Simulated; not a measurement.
# PbSe, PBE: a self-consistent calculation at fixed positions

Program: an electronic-structure code (development build), plane waves with its own PAW datasets. The cell is disordered. It was generated, and needn't be a real material.

## Input

Lengths are in Å, energies in eV and positions fractional. Keys for the starting density, mixing and convergence are left out.

```yaml
crystal:
  lattice:
    - [4.481615, -0.210113, -0.086164]
    - [-0.109325, 3.710958, -0.073987]
    - [-0.029641, -0.169003, 3.710843]
  atoms:
    - { symbol: Pb, position: [0.416946, 0.700317, 0.834256] }
    - { symbol: Se, position: [0.884886, 0.153071, 0.374847] }
kpoints:
  mp_grid: { grid: [4, 5, 5], shift: [0.5, 0.5, 0.0] }
magnetization:
  spin_polarized: false
scf:
  occupations: { method: fermi_dirac }
  lower_state_search: "off"
hamiltonian:
  pseudopotentials: { kind: paw }
  xc: pbe
basis:
  ecutwfc: 420
```

## Result

- Free energy: -17375.8336 eV per cell, -8687.9168 eV per atom (its zero depends on the PAW datasets)
- Energy extrapolated to zero smearing: -17375.8174 eV per cell
- Valence electrons: 30
- k-points at the start of the run: 50
- Spin: not polarised

Electrons near each atom are the smooth valence density's integral over a sphere (radii in Å: Pb 1.40, Se 1.40). The spheres may overlap, only waves up to 11 Å⁻¹ are summed, and the values aren't ionic charges.

| Atom | Electrons |
|---|---|
| Pb 1 | 11.78 |
| Se 2 | 14.80 |

Long-wave Fourier components of the smooth valence density, as its integral over the cell times exp(-iG·r), in electrons:

| h k l | d, Å | Re | Im |
|---|---|---|---|
| 1 0 0 | 4.472 | 1.24 | 3.80 |
| 0 0 1 | 3.705 | -4.18 | -1.00 |
| 0 1 0 | 3.694 | 4.27 | -1.56 |
| 1 -1 0 | 2.963 | -2.77 | 17.9 |
| 1 0 -1 | 2.896 | -16.8 | 4.20 |
| 1 0 1 | 2.812 | -0.67 | -17.3 |
| 1 1 0 | 2.745 | 14.9 | -6.92 |
| 0 1 -1 | 2.709 | 6.19 | 14.9 |
| 0 1 1 | 2.532 | -15.4 | 2.99 |
| 1 -1 1 | 2.354 | 1.74 | -3.81 |
| 1 1 -1 | 2.282 | -5.60 | 2.26 |
| 1 -1 -1 | 2.277 | -1.50 | -3.22 |
| 2 0 0 | 2.236 | 3.65 | 13.0 |
| 1 1 1 | 2.137 | -2.43 | -2.82 |

This state isn't known to be the ground state.
